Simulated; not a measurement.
# TlClSi4, a composed functional: a self-consistent calculation at fixed positions

Program: an electronic-structure code (development build), plane waves with its own PAW datasets. The cell is a known structure type with other elements put in, at an estimated volume. It was generated, and needn't be a real material.

## Input

Lengths are in Å, energies in eV and positions fractional. Keys for the starting density, mixing and convergence are left out.

```yaml
crystal:
  lattice:
    - [0.0, 4.20922, 4.20922]
    - [4.20922, 0.0, 4.20922]
    - [4.20922, 4.20922, 0.0]
  atoms:
    - { symbol: Tl, position: [0.5, 0.5, 0.5] }
    - { symbol: Cl, position: [0.0, 0.0, 0.0] }
    - { symbol: Si, position: [0.127, 0.127, 0.127] }
    - { symbol: Si, position: [0.619, 0.127, 0.127] }
    - { symbol: Si, position: [0.127, 0.127, 0.619] }
    - { symbol: Si, position: [0.127, 0.619, 0.127] }
kpoints:
  mp_grid: { grid: [2, 2, 2], shift: [0, 0, 0] }
magnetization:
  spin_polarized: false
scf:
  occupations: { method: cold, width: 0.0484 }
hamiltonian:
  pseudopotentials: { kind: paw }
  xc:
    exchange: pbe
    correlation: pbe
    exx: [{ coeff: 0.386, omega: 1.02 }, { coeff: 0.07 }]
basis:
  ecutwfc: 420
```

## Result

The hybrid ran on the mesh above. Its free energy and density were then corrected to a 4×4×4 mesh, by adding the change that a PBE run showed between the two meshes.

- Free energy: -15058.8745 eV per cell, -2509.8124 eV per atom (its zero depends on the PAW datasets)
- Valence electrons: 36
- k-points at the start of the run: 3
- Spin: not polarised

Electrons near each atom are the smooth valence density's integral over a sphere (radii in Å: Tl 1.40, Cl 1.28, Si 1.40). The spheres may overlap, only waves up to 11 Å⁻¹ are summed, and the values aren't ionic charges.

| Atom | Electrons |
|---|---|
| Tl 1 | 11.17 |
| Cl 2 | 7.68 |
| Si 3 | 3.73 |
| Si 4 | 3.73 |
| Si 5 | 3.73 |
| Si 6 | 3.73 |

Long-wave Fourier components of the smooth valence density, as its integral over the cell times exp(-iG·r), in electrons:

| h k l | d, Å | Re | Im |
|---|---|---|---|
| 0 0 1 | 4.860 | -1.49 | -3.49 |
| 0 1 0 | 4.860 | -1.49 | -3.49 |
| 1 0 0 | 4.860 | -1.49 | -3.49 |
| 1 1 1 | 4.860 | -1.49 | 3.49 |
| 0 1 1 | 4.209 | 13.8 | 0.00 |
| 1 0 1 | 4.209 | 13.8 | 0.00 |
| 1 1 0 | 4.209 | 13.8 | 0.00 |
| 0 1 -1 | 2.976 | 10.2 | 0.00 |
| 1 0 -1 | 2.976 | 10.2 | 0.00 |
| 1 1 2 | 2.976 | 10.2 | 0.00 |
| 1 2 1 | 2.976 | 10.2 | 0.00 |
| 1 -1 0 | 2.976 | 10.2 | 0.00 |
| 2 1 1 | 2.976 | 10.2 | 0.00 |
| 0 1 2 | 2.538 | -3.73 | -0.82 |

This state isn't known to be the ground state.
